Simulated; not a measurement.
# O3Sn2K2, a composed functional: a self-consistent calculation at fixed positions

Program: an electronic-structure code (development build), plane waves with its own PAW datasets. The cell is strained, with displaced atoms. It was generated, and needn't be a real material.

## Input

Lengths are in Å, energies in eV and positions fractional. Keys for the starting density, mixing and convergence are left out.

```yaml
crystal:
  lattice:
    - [2.987551, 1.760705, 4.739091]
    - [-3.025078, 1.691805, 4.787661]
    - [-0.078432, -3.530137, 4.791534]
  atoms:
    - { symbol: O, position: [0.991974, 0.988719, 0.500105] }
    - { symbol: O, position: [0.503392, 0.988136, 0.992923] }
    - { symbol: O, position: [0.99913, 0.501824, 0.02317] }
    - { symbol: Sn, position: [0.241354, 0.242386, 0.233228] }
    - { symbol: Sn, position: [0.750622, 0.733618, 0.768958] }
    - { symbol: K, position: [0.012174, 0.990112, 0.99866] }
    - { symbol: K, position: [0.481586, 0.508354, 0.500017] }
kpoints:
  mp_grid: { grid: [2, 2, 2], shift: [0, 0, 0] }
magnetization:
  spin_polarized: false
scf:
  occupations: { method: fermi_dirac, width: 0.0316 }
hamiltonian:
  pseudopotentials: { kind: paw }
  xc:
    exchange: pbe
    correlation: pbe
    exx: { coeff: 0.467, omega: 0.171 }
basis:
  ecutwfc: 420
```

## Result

The hybrid ran on the mesh above. Its free energy and density were then corrected to a 4×4×4 mesh, by adding the change that a PBE run showed between the two meshes.

- Free energy: -16846.1088 eV per cell, -2406.5870 eV per atom (its zero depends on the PAW datasets)
- Valence electrons: 64
- k-points at the start of the run: 8
- Spin: not polarised

Electrons near each atom are the smooth valence density's integral over a sphere (radii in Å: O 0.95, Sn 1.40, K 1.40). The spheres may overlap, only waves up to 11 Å⁻¹ are summed, and the values aren't ionic charges.

| Atom | Electrons |
|---|---|
| O 1 | 5.70 |
| O 2 | 5.72 |
| O 3 | 5.80 |
| Sn 4 | 12.48 |
| Sn 5 | 12.32 |
| K 6 | 7.84 |
| K 7 | 7.84 |

Long-wave Fourier components of the smooth valence density, as its integral over the cell times exp(-iG·r), in electrons:

| h k l | d, Å | Re | Im |
|---|---|---|---|
| 0 0 1 | 4.950 | 7.89 | -0.53 |
| 1 0 0 | 4.915 | 6.14 | -0.87 |
| 0 1 0 | 4.874 | 4.93 | 1.59 |
| 1 1 1 | 4.772 | -18.8 | -1.03 |
| 0 1 1 | 4.283 | -12.9 | -0.18 |
| 1 1 0 | 4.215 | -12.8 | -1.32 |
| 1 0 1 | 4.173 | -12.8 | -1.16 |
| 1 0 -1 | 3.057 | 22.1 | 1.45 |
| 1 -1 0 | 3.005 | 21.7 | -0.49 |
| 0 1 -1 | 2.997 | 21.6 | 0.59 |
| 1 1 2 | 2.973 | 21.1 | 2.92 |
| 1 2 1 | 2.954 | 21.0 | 0.60 |
| 2 1 1 | 2.935 | 20.8 | 2.56 |
| 1 -1 -1 | 2.600 | -11.6 | -1.37 |

This state isn't known to be the ground state.
